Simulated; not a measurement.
# Cd2Sb2Sr, a composed functional: a self-consistent calculation at fixed positions

Program: an electronic-structure code (development build), plane waves with its own PAW datasets. The cell is a known structure type with other elements put in, then strained and with its atoms displaced. It was generated, and needn't be a real material.

## Input

Lengths are in Å, energies in eV and positions fractional. Keys for the starting density, mixing and convergence are left out.

```yaml
crystal:
  lattice:
    - [4.879493, 0.033819, -0.223996]
    - [-2.410458, 4.076496, 0.121753]
    - [-0.373168, 0.018766, 7.947707]
  atoms:
    - { symbol: Cd, position: [0.309001, 0.665816, 0.624579] }
    - { symbol: Cd, position: [0.668249, 0.343911, 0.369496] }
    - { symbol: Sb, position: [0.336218, 0.671692, 0.259699] }
    - { symbol: Sb, position: [0.655992, 0.33995, 0.74445] }
    - { symbol: Sr, position: [0.998424, 0.986737, 0.99785] }
kpoints:
  mp_grid: { grid: [3, 3, 1], shift: [0, 0, 0] }
magnetization:
  spin_polarized: false
scf:
  occupations: { method: gaussian, width: 0.0329 }
hamiltonian:
  pseudopotentials: { kind: paw }
  xc:
    exchange: pbe
    correlation: pbe
    exx: { coeff: 0.208, omega: 0.161 }
basis:
  ecutwfc: 420
```

## Result

The hybrid ran on the mesh above. Its free energy and density were then corrected to a 4×5×3 mesh, by adding the change that a PBE run showed between the two meshes.

- Free energy: -33040.3765 eV per cell, -6608.0753 eV per atom (its zero depends on the PAW datasets)
- Valence electrons: 80
- k-points at the start of the run: 5
- Spin: not polarised

Electrons near each atom are the smooth valence density's integral over a sphere (radii in Å: Cd 1.40, Sb 1.40, Sr 1.40). The spheres may overlap, only waves up to 11 Å⁻¹ are summed, and the values aren't ionic charges.

| Atom | Electrons |
|---|---|
| Cd 1 | 18.67 |
| Cd 2 | 18.67 |
| Sb 3 | 13.21 |
| Sb 4 | 13.19 |
| Sr 5 | 7.97 |

Long-wave Fourier components of the smooth valence density, as its integral over the cell times exp(-iG·r), in electrons:

| h k l | d, Å | Re | Im |
|---|---|---|---|
| 0 0 1 | 7.922 | -18.7 | -0.34 |
| 1 0 0 | 4.208 | -19.5 | -1.21 |
| 1 -1 0 | 4.155 | -21.2 | -2.84 |
| 0 1 0 | 4.093 | -21.9 | 1.44 |
| 0 0 2 | 3.961 | -16.6 | 0.69 |
| 1 0 -1 | 3.841 | 13.6 | 0.11 |
| 1 -1 -1 | 3.810 | 17.4 | 0.62 |
| 0 1 1 | 3.645 | 16.6 | -0.28 |
| 0 1 -1 | 3.628 | 17.6 | -0.64 |
| 1 0 1 | 3.603 | 17.0 | 2.49 |
| 1 -1 1 | 3.561 | 17.0 | -0.27 |
| 1 0 -2 | 3.002 | 37.4 | 1.18 |
| 1 -1 -2 | 2.992 | -7.96 | -1.06 |
| 0 1 2 | 2.855 | 33.9 | 0.17 |

This state isn't known to be the ground state.
